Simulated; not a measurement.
# Cl8Sm4, PBE: a self-consistent calculation at fixed positions

Program: an electronic-structure code (development build), plane waves with its own PAW datasets. The cell is disordered. It was generated, and needn't be a real material.

## Input

Lengths are in Å, energies in eV and positions fractional. Keys for the starting density, mixing and convergence are left out.

```yaml
crystal:
  lattice:
    - [8.331262, -0.741931, 0.034409]
    - [-1.386394, 7.244542, 1.74252]
    - [-0.3591, -1.040302, 5.508318]
  atoms:
    - { symbol: Cl, position: [0.347881, 0.932165, 0.035853] }
    - { symbol: Cl, position: [0.820116, 0.056761, 0.631533] }
    - { symbol: Cl, position: [0.064054, 0.195202, 0.909183] }
    - { symbol: Cl, position: [0.795131, 0.443397, 0.209471] }
    - { symbol: Cl, position: [0.210983, 0.613704, 0.87939] }
    - { symbol: Cl, position: [0.487795, 0.84345, 0.419386] }
    - { symbol: Cl, position: [0.892247, 0.421877, 0.788792] }
    - { symbol: Cl, position: [0.64278, 0.110455, 0.149404] }
    - { symbol: Sm, position: [0.14992, 0.40659, 0.392257] }
    - { symbol: Sm, position: [0.516051, 0.23386, 0.637665] }
    - { symbol: Sm, position: [0.007706, 0.850792, 0.306756] }
    - { symbol: Sm, position: [0.606148, 0.706935, 0.927306] }
kpoints:
  mp_grid: { grid: [3, 3, 3], shift: [0.0, 0.0, 0.5] }
magnetization:
  spin_polarized: false
scf:
  occupations: { method: fermi_dirac }
  lower_state_search: "off"
hamiltonian:
  pseudopotentials: { kind: paw }
  xc: pbe
basis:
  ecutwfc: 420
```

## Result

- Free energy: -41606.0015 eV per cell, -3467.1668 eV per atom (its zero depends on the PAW datasets)
- Energy extrapolated to zero smearing: -41604.2356 eV per cell
- Valence electrons: 120
- k-points at the start of the run: 14
- Spin: not polarised

Electrons near each atom are the smooth valence density's integral over a sphere (radii in Å: Cl 1.28, Sm 1.40). The spheres may overlap, only waves up to 11 Å⁻¹ are summed, and the values aren't ionic charges.

| Atom | Electrons |
|---|---|
| Cl 1 | 6.27 |
| Cl 2 | 6.22 |
| Cl 3 | 6.22 |
| Cl 4 | 6.21 |
| Cl 5 | 6.21 |
| Cl 6 | 6.23 |
| Cl 7 | 6.24 |
| Cl 8 | 6.26 |
| Sm 9 | 13.56 |
| Sm 10 | 13.54 |
| Sm 11 | 13.57 |
| Sm 12 | 13.56 |

Long-wave Fourier components of the smooth valence density, as its integral over the cell times exp(-iG·r), in electrons:

| h k l | d, Å | Re | Im |
|---|---|---|---|
| 1 0 0 | 8.060 | 0.13 | 4.56 |
| 0 1 0 | 7.297 | 0.21 | -2.35 |
| 1 -1 0 | 6.300 | -10.0 | 8.01 |
| 0 0 1 | 5.605 | 0.87 | -1.84 |
| 1 1 0 | 4.813 | -7.72 | 2.40 |
| 1 0 -1 | 4.664 | 0.02 | 19.8 |
| 0 1 1 | 4.557 | 9.99 | 9.55 |
| 1 0 1 | 4.542 | -11.0 | -9.46 |
| 0 1 -1 | 4.340 | -11.3 | 18.2 |
| 1 -1 -1 | 4.331 | 5.92 | 2.18 |
| 1 -1 1 | 4.057 | -3.67 | 3.19 |
| 2 0 0 | 4.030 | 15.4 | -18.2 |
| 2 -1 0 | 4.003 | 14.1 | 6.24 |
| 1 -2 0 | 3.712 | 7.02 | -19.5 |

This state isn't known to be the ground state.
